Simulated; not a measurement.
# SmI, r2SCAN: a self-consistent calculation at fixed positions

Program: an electronic-structure code (development build), plane waves with its own PAW datasets. The cell is a known structure type with other elements put in, at an estimated volume. It was generated, and needn't be a real material.

## Input

Lengths are in Å, energies in eV and positions fractional. Keys for the starting density, mixing and convergence are left out.

```yaml
crystal:
  lattice:
    - [0.0, 3.34050118, 3.34050118]
    - [3.34050118, 0.0, 3.34050118]
    - [3.34050118, 3.34050118, 0.0]
  atoms:
    - { symbol: Sm, position: [0.0, 0.0, 0.0] }
    - { symbol: I, position: [0.5, 0.5, 0.5] }
kpoints:
  mp_grid: { grid: [5, 5, 5], shift: [0.0, 0.0, 0.0] }
magnetization:
  spin_polarized: false
scf:
  occupations: { method: fermi_dirac }
  lower_state_search: "off"
hamiltonian:
  pseudopotentials: { kind: paw }
  xc: r2scan
basis:
  ecutwfc: 500
```

## Result

- Free energy: -15782.8001 eV per cell, -7891.4000 eV per atom (its zero depends on the PAW datasets)
- Energy extrapolated to zero smearing: -15782.6206 eV per cell
- Valence electrons: 33
- k-points at the start of the run: 10
- Spin: not polarised

Electrons near each atom are the smooth valence density's integral over a sphere (radii in Å: Sm 1.40, I 1.40). The spheres may overlap, only waves up to 11 Å⁻¹ are summed, and the values aren't ionic charges.

| Atom | Electrons |
|---|---|
| Sm 1 | 13.73 |
| I 2 | 15.13 |

Long-wave Fourier components of the smooth valence density, as its integral over the cell times exp(-iG·r), in electrons:

| h k l | d, Å | Re | Im |
|---|---|---|---|
| 0 0 1 | 3.857 | -1.46 | 0.00 |
| 0 1 0 | 3.857 | -1.46 | 0.00 |
| 1 0 0 | 3.857 | -1.46 | 0.00 |
| 1 1 1 | 3.857 | -1.46 | 0.00 |
| 0 1 1 | 3.341 | 20.6 | 0.00 |
| 1 0 1 | 3.341 | 20.6 | 0.00 |
| 1 1 0 | 3.341 | 20.6 | 0.00 |
| 0 1 -1 | 2.362 | 14.7 | 0.00 |
| 1 0 -1 | 2.362 | 14.7 | 0.00 |
| 1 1 2 | 2.362 | 14.7 | 0.00 |
| 1 2 1 | 2.362 | 14.7 | 0.00 |
| 1 -1 0 | 2.362 | 14.7 | 0.00 |
| 2 1 1 | 2.362 | 14.7 | 0.00 |
| 0 1 2 | 2.014 | -1.18 | 0.00 |

A later search on this cell and these settings reached a state 251 meV per atom lower, so the state above isn't the ground state.
